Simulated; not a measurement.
# Tl2, PBE: a self-consistent calculation at fixed positions

Program: an electronic-structure code (development build), plane waves with its own PAW datasets. The system is an isolated atom, molecule or cluster in a periodic box.

## Input

Lengths are in Å, energies in eV and positions fractional. Keys for the starting density, mixing and convergence are left out.

```yaml
crystal:
  lattice:
    - [9.789068, 0.0, 0.0]
    - [0.0, 6.988317, 0.0]
    - [0.0, 0.0, 9.960141]
  atoms:
    - { symbol: Tl, position: [0.038607, 0.078725, 0.197495] }
    - { symbol: Tl, position: [0.737622, 0.937874, 0.123367] }
kpoints:
  mp_grid: { grid: [1, 1, 1], shift: [0.0, 0.0, 0.0] }
magnetization:
  spin_polarized: false
scf:
  occupations: { method: fermi_dirac }
  lower_state_search: "off"
hamiltonian:
  pseudopotentials: { kind: paw }
  xc: pbe
basis:
  ecutwfc: 420
```

## Result

- Free energy: -22885.5668 eV per cell, -11442.7834 eV per atom (its zero depends on the PAW datasets)
- Energy extrapolated to zero smearing: -22885.4227 eV per cell
- Valence electrons: 26
- k-points at the start of the run: 1
- Spin: not polarised

Electrons near each atom are the smooth valence density's integral over a sphere (radii in Å: Tl 1.40). The spheres may overlap, only waves up to 11 Å⁻¹ are summed, and the values aren't ionic charges.

| Atom | Electrons |
|---|---|
| Tl 1 | 11.17 |
| Tl 2 | 11.17 |

Long-wave Fourier components of the smooth valence density, as its integral over the cell times exp(-iG·r), in electrons:

| h k l | d, Å | Re | Im |
|---|---|---|---|
| 0 0 1 | 9.960 | 12.6 | -19.9 |
| 1 0 0 | 9.789 | 10.7 | 9.03 |
| 0 1 0 | 6.988 | 20.6 | -1.07 |
| 1 0 1 | 6.982 | 8.11 | -2.56 |
| 1 0 -1 | 6.982 | -2.38 | 16.8 |
| 0 1 1 | 5.721 | 8.15 | -14.6 |
| 0 1 -1 | 5.721 | 12.1 | 17.1 |
| 1 1 0 | 5.688 | 3.02 | 2.30 |
| 1 -1 0 | 5.688 | 13.6 | 12.8 |
| 0 0 2 | 4.980 | -7.71 | -16.2 |
| 1 1 1 | 4.939 | -0.95 | 0.36 |
| 1 1 -1 | 4.939 | -0.70 | 7.98 |
| 1 -1 1 | 4.939 | 14.4 | -3.73 |
| 1 -1 -1 | 4.939 | -3.72 | 19.1 |

This state isn't known to be the ground state.
